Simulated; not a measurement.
# ScSi2, PBE: a self-consistent calculation at fixed positions

Program: an electronic-structure code (development build), plane waves with its own PAW datasets. The cell is a known structure type with other elements put in, at an estimated volume. It was generated, and needn't be a real material.

## Input

Lengths are in Å, energies in eV and positions fractional. Keys for the starting density, mixing and convergence are left out.

```yaml
crystal:
  lattice:
    - [3.627203, 0.0, 0.0]
    - [-1.813601, 3.14125, 0.0]
    - [0.0, 0.0, 4.019957]
  atoms:
    - { symbol: Sc, position: [0.0, 0.0, 0.0] }
    - { symbol: Si, position: [0.3333, 0.6667, 0.5] }
    - { symbol: Si, position: [0.6666, 0.3333, 0.5] }
kpoints:
  mp_grid: { grid: [6, 6, 5], shift: [0.0, 0.0, 0.5] }
magnetization:
  spin_polarized: false
scf:
  occupations: { method: fermi_dirac }
  lower_state_search: "off"
hamiltonian:
  pseudopotentials: { kind: paw }
  xc: pbe
basis:
  ecutwfc: 420
```

## Result

- Free energy: -3407.5327 eV per cell, -1135.8442 eV per atom (its zero depends on the PAW datasets)
- Energy extrapolated to zero smearing: -3407.5160 eV per cell
- Valence electrons: 19
- k-points at the start of the run: 39
- Spin: not polarised

Electrons near each atom are the smooth valence density's integral over a sphere (radii in Å: Sc 1.40, Si 1.40). The spheres may overlap, only waves up to 11 Å⁻¹ are summed, and the values aren't ionic charges.

| Atom | Electrons |
|---|---|
| Sc 1 | 9.67 |
| Si 2 | 4.30 |
| Si 3 | 4.30 |

Long-wave Fourier components of the smooth valence density, as its integral over the cell times exp(-iG·r), in electrons:

| h k l | d, Å | Re | Im |
|---|---|---|---|
| 0 0 1 | 4.020 | 3.77 | 0.00 |
| 0 1 0 | 3.141 | 5.30 | 0.00 |
| 1 -1 0 | 3.141 | 5.30 | 0.00 |
| 1 0 0 | 3.141 | 5.30 | 0.00 |
| 0 1 1 | 2.475 | 5.81 | 0.00 |
| 0 1 -1 | 2.475 | 5.81 | 0.00 |
| 1 -1 1 | 2.475 | 5.81 | 0.00 |
| 1 -1 -1 | 2.475 | 5.81 | 0.00 |
| 1 0 1 | 2.475 | 5.81 | 0.00 |
| 1 0 -1 | 2.475 | 5.81 | 0.00 |
| 0 0 2 | 2.010 | 4.27 | 0.00 |
| 1 -2 0 | 1.814 | 3.27 | 0.00 |
| 1 1 0 | 1.814 | 3.27 | 0.00 |
| 2 -1 0 | 1.814 | 3.27 | 0.00 |

This state isn't known to be the ground state.
